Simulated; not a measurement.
# Tl4S4, a composed functional: a self-consistent calculation at fixed positions

Program: an electronic-structure code (development build), plane waves with its own PAW datasets. The cell is a known structure type with other elements put in, at an estimated volume, with no exact symmetry. It was generated, and needn't be a real material.

## Input

Lengths are in Å, energies in eV and positions fractional. Keys for the starting density, mixing and convergence are left out.

```yaml
crystal:
  lattice:
    - [-3.80445459, 3.74003615, 3.31858265]
    - [3.7698228, -3.73742914, 3.27594441]
    - [3.82830943, 3.76128398, -3.3155978]
  atoms:
    - { symbol: Tl, position: [0.765769, 0.264958, 0.50465] }
    - { symbol: Tl, position: [0.257883, 0.738625, 0.507718] }
    - { symbol: Tl, position: [0.239915, 0.243825, 0.007498] }
    - { symbol: Tl, position: [0.748314, 0.750949, 0.995798] }
    - { symbol: S, position: [0.687469, 0.204801, 0.865137] }
    - { symbol: S, position: [0.214796, 0.350492, 0.516252] }
    - { symbol: S, position: [0.33116, 0.818962, 0.145899] }
    - { symbol: S, position: [0.805735, 0.669096, 0.478108] }
kpoints:
  mp_grid: { grid: [4, 4, 4], shift: [0.0, 0.0, 0.5] }
magnetization:
  spin_polarized: false
scf:
  occupations: { method: fermi_dirac }
  lower_state_search: "off"
hamiltonian:
  pseudopotentials: { kind: paw }
  xc: { exchange: r2scan, correlation: pbe }
basis:
  ecutwfc: 500
```

## Result

- Free energy: -49452.9178 eV per cell, -6181.6147 eV per atom (its zero depends on the PAW datasets)
- Energy extrapolated to zero smearing: -49452.9165 eV per cell
- Valence electrons: 76
- k-points at the start of the run: 32
- Spin: not polarised

Electrons near each atom are the smooth valence density's integral over a sphere (radii in Å: Tl 1.40, S 1.32). The spheres may overlap, only waves up to 11 Å⁻¹ are summed, and the values aren't ionic charges.

| Atom | Electrons |
|---|---|
| Tl 1 | 11.32 |
| Tl 2 | 11.37 |
| Tl 3 | 11.19 |
| Tl 4 | 11.20 |
| S 5 | 5.29 |
| S 6 | 5.40 |
| S 7 | 5.29 |
| S 8 | 5.32 |

Long-wave Fourier components of the smooth valence density, as its integral over the cell times exp(-iG·r), in electrons:

| h k l | d, Å | Re | Im |
|---|---|---|---|
| 0 0 1 | 5.355 | -3.17 | 0.21 |
| 1 -1 0 | 5.321 | -2.96 | 1.53 |
| 1 0 -1 | 5.006 | 0.82 | 0.27 |
| 1 0 0 | 4.955 | -0.36 | 0.06 |
| 0 1 0 | 4.955 | -2.85 | 0.10 |
| 0 1 -1 | 4.951 | 2.42 | -0.06 |
| 1 -1 -1 | 3.799 | 24.8 | -0.05 |
| 1 -1 1 | 3.751 | 24.3 | -1.50 |
| 1 1 -1 | 3.297 | -17.8 | -1.74 |
| 1 0 -2 | 3.031 | 9.95 | -0.14 |
| 2 -1 -1 | 3.020 | -6.29 | 0.55 |
| 0 1 1 | 3.009 | 9.29 | -0.75 |
| 0 1 -2 | 3.007 | -7.08 | 0.15 |
| 1 0 1 | 2.997 | -6.36 | 0.55 |

This state isn't known to be the ground state.
